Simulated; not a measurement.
# Lu4I4O4, revPBE: a self-consistent calculation at fixed positions

Program: an electronic-structure code (development build), plane waves with its own PAW datasets. The cell is a known structure type with other elements put in, at an estimated volume, with no exact symmetry. It was generated, and needn't be a real material.

## Input

Lengths are in Å, energies in eV and positions fractional. Keys for the starting density, mixing and convergence are left out.

```yaml
crystal:
  lattice:
    - [8.22143161, 0.00062972, -0.0456275]
    - [0.00031486, 4.01338347, -0.04070245]
    - [-0.05433088, -0.09693266, 9.38545843]
  atoms:
    - { symbol: Lu, position: [0.362682, 0.743067, 0.399484] }
    - { symbol: Lu, position: [0.867644, 0.788497, 0.369824] }
    - { symbol: Lu, position: [0.134293, 0.265273, 0.60743] }
    - { symbol: Lu, position: [0.630212, 0.256874, 0.61577] }
    - { symbol: I, position: [0.129484, 0.321035, 0.171106] }
    - { symbol: I, position: [0.62934, 0.2619, 0.161496] }
    - { symbol: I, position: [0.356896, 0.792881, 0.820109] }
    - { symbol: I, position: [0.88265, 0.755964, 0.822015] }
    - { symbol: O, position: [0.378133, 0.191729, 0.505258] }
    - { symbol: O, position: [0.891336, 0.234857, 0.483365] }
    - { symbol: O, position: [0.130166, 0.746401, 0.458472] }
    - { symbol: O, position: [0.609195, 0.732715, 0.512643] }
kpoints:
  mp_grid: { grid: [3, 5, 2], shift: [0.5, 0.0, 0.0] }
magnetization:
  spin_polarized: false
scf:
  occupations: { method: fermi_dirac }
  lower_state_search: "off"
hamiltonian:
  pseudopotentials: { kind: paw }
  xc: revpbe
basis:
  ecutwfc: 420
```

## Result

- Free energy: -91336.3495 eV per cell, -7611.3625 eV per atom (its zero depends on the PAW datasets)
- Energy extrapolated to zero smearing: -91336.3495 eV per cell
- Valence electrons: 192
- k-points at the start of the run: 16
- Spin: not polarised

Electrons near each atom are the smooth valence density's integral over a sphere (radii in Å: Lu 1.40, I 1.40, O 0.95). The spheres may overlap, only waves up to 11 Å⁻¹ are summed, and the values aren't ionic charges.

| Atom | Electrons |
|---|---|
| Lu 1 | 23.16 |
| Lu 2 | 22.80 |
| Lu 3 | 22.73 |
| Lu 4 | 22.77 |
| I 5 | 15.13 |
| I 6 | 15.10 |
| I 7 | 15.11 |
| I 8 | 15.09 |
| O 9 | 5.76 |
| O 10 | 5.71 |
| O 11 | 5.74 |
| O 12 | 5.71 |

Long-wave Fourier components of the smooth valence density, as its integral over the cell times exp(-iG·r), in electrons:

| h k l | d, Å | Re | Im |
|---|---|---|---|
| 0 0 1 | 9.383 | -64.8 | -1.09 |
| 1 0 0 | 8.221 | 1.76 | -3.60 |
| 1 0 -1 | 6.219 | 0.04 | 8.03 |
| 1 0 1 | 6.149 | 3.87 | -0.01 |
| 0 0 2 | 4.692 | 2.68 | -0.16 |
| 2 0 0 | 4.111 | -9.62 | -0.48 |
| 1 0 -2 | 4.095 | -8.56 | -12.5 |
| 1 0 2 | 4.055 | -3.15 | 1.48 |
| 0 1 0 | 4.013 | 0.24 | 0.69 |
| 2 0 -1 | 3.781 | -3.76 | -1.85 |
| 2 0 1 | 3.749 | 9.85 | -0.64 |
| 0 1 -1 | 3.717 | -12.4 | -4.64 |
| 0 1 1 | 3.663 | 5.58 | 3.54 |
| 1 -1 0 | 3.606 | -4.83 | 2.52 |

This state isn't known to be the ground state.
